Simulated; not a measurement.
# BF3, a composed functional: a self-consistent calculation at fixed positions

Program: an electronic-structure code (development build), plane waves with its own PAW datasets. The system is an isolated atom, molecule or cluster in a periodic box.

## Input

Lengths are in Å, energies in eV and positions fractional. Keys for the starting density, mixing and convergence are left out.

```yaml
crystal:
  lattice:
    - [9.649079, 0.0, 0.0]
    - [0.0, 9.289625, 0.0]
    - [0.0, 0.0, 9.110519]
  atoms:
    - { symbol: B, position: [0.469471561, 0.519561995, 0.494922595] }
    - { symbol: F, position: [0.612991076, 0.558045913, 0.476073905] }
    - { symbol: F, position: [0.387008924, 0.598016076, 0.590113378] }
    - { symbol: F, position: [0.417408099, 0.401983924, 0.409886622] }
kpoints:
  mp_grid: { grid: [1, 1, 1], shift: [0.0, 0.0, 0.0] }
magnetization:
  spin_polarized: false
scf:
  occupations: { method: fermi_dirac }
  lower_state_search: "off"
hamiltonian:
  pseudopotentials: { kind: paw }
  xc: { exchange: r2scan, correlation: pbe }
basis:
  ecutwfc: 500
```

## Result

- Free energy: -2588.1456 eV per cell, -647.0364 eV per atom (its zero depends on the PAW datasets)
- Energy extrapolated to zero smearing: -2588.1456 eV per cell
- Valence electrons: 24
- k-points at the start of the run: 1
- Spin: not polarised

Electrons near each atom are the smooth valence density's integral over a sphere (radii in Å: B 1.15, F 0.96). The spheres may overlap, only waves up to 11 Å⁻¹ are summed, and the values aren't ionic charges.

| Atom | Electrons |
|---|---|
| B 1 | 4.67 |
| F 2 | 6.79 |
| F 3 | 6.82 |
| F 4 | 6.79 |

Long-wave Fourier components of the smooth valence density, as its integral over the cell times exp(-iG·r), in electrons:

| h k l | d, Å | Re | Im |
|---|---|---|---|
| 1 0 0 | 9.649 | -18.8 | -3.86 |
| 0 1 0 | 9.290 | -20.1 | 2.75 |
| 0 0 1 | 9.111 | -20.9 | -1.13 |
| 1 1 0 | 6.692 | 14.8 | 0.94 |
| 1 -1 0 | 6.692 | 16.7 | 4.23 |
| 1 0 1 | 6.624 | 17.6 | 3.81 |
| 1 0 -1 | 6.624 | 15.1 | 1.31 |
| 0 1 1 | 6.505 | 13.7 | -1.60 |
| 0 1 -1 | 6.505 | 21.4 | -3.66 |
| 1 1 1 | 5.394 | -10.7 | 1.54 |
| 1 1 -1 | 5.394 | -14.8 | -1.43 |
| 1 -1 1 | 5.394 | -18.9 | -6.87 |
| 1 -1 -1 | 5.394 | -10.6 | 0.46 |
| 2 0 0 | 4.824 | 6.74 | 6.14 |

This state isn't known to be the ground state.
